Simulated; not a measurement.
# C2Hf2, r2SCAN: a self-consistent calculation at fixed positions

Program: an electronic-structure code (development build), plane waves with its own PAW datasets. The cell is strained, with displaced atoms. It was generated, and needn't be a real material.

## Input

Lengths are in Å, energies in eV and positions fractional. Keys for the starting density, mixing and convergence are left out.

```yaml
crystal:
  lattice:
    - [-2.278598, -0.003017, 2.351654]
    - [2.245297, -0.001808, 2.318354]
    - [0.001209, 4.598473, -0.004825]
  atoms:
    - { symbol: C, position: [0.900836, 0.061613, 0.970389] }
    - { symbol: C, position: [0.447569, 0.501192, 0.56628] }
    - { symbol: Hf, position: [0.041998, 0.01892, 0.503461] }
    - { symbol: Hf, position: [0.50542, 0.513999, 0.027321] }
kpoints:
  mp_grid: { grid: [6, 6, 4], shift: [0.5, 0.5, 0.0] }
magnetization:
  spin_polarized: false
scf:
  occupations: { method: fermi_dirac, width: 0.1054 }
  lower_state_search: "off"
hamiltonian:
  pseudopotentials: { kind: paw }
  xc: r2scan
basis:
  ecutwfc: 500
```

## Result

- Free energy: -31971.6670 eV per cell, -7992.9167 eV per atom (its zero depends on the PAW datasets)
- Energy extrapolated to zero smearing: -31971.6638 eV per cell
- Valence electrons: 60
- k-points at the start of the run: 72
- Spin: not polarised

Electrons near each atom are the smooth valence density's integral over a sphere (radii in Å: C 1.06, Hf 1.40). The spheres may overlap, only waves up to 11 Å⁻¹ are summed, and the values aren't ionic charges.

| Atom | Electrons |
|---|---|
| C 1 | 4.09 |
| C 2 | 4.06 |
| Hf 3 | 24.44 |
| Hf 4 | 24.60 |

Long-wave Fourier components of the smooth valence density, as its integral over the cell times exp(-iG·r), in electrons:

| h k l | d, Å | Re | Im |
|---|---|---|---|
| 0 0 1 | 4.598 | -0.07 | -1.23 |
| 1 0 0 | 3.273 | -1.00 | -3.48 |
| 0 1 0 | 3.226 | -0.29 | -1.57 |
| 1 0 -1 | 2.669 | -27.9 | 4.09 |
| 1 0 1 | 2.664 | -27.4 | 9.23 |
| 0 1 -1 | 2.642 | -27.9 | -0.11 |
| 0 1 1 | 2.639 | -27.1 | 5.01 |
| 1 1 0 | 2.335 | 30.9 | -6.04 |
| 0 0 2 | 2.299 | 30.2 | -6.03 |
| 1 -1 0 | 2.262 | 29.9 | 0.79 |
| 1 1 -1 | 2.084 | 1.21 | 4.26 |
| 1 1 1 | 2.080 | 0.41 | 1.96 |
| 1 -1 -1 | 2.030 | -0.37 | 4.36 |
| 1 -1 1 | 2.029 | -0.77 | 1.90 |

This state isn't known to be the ground state.
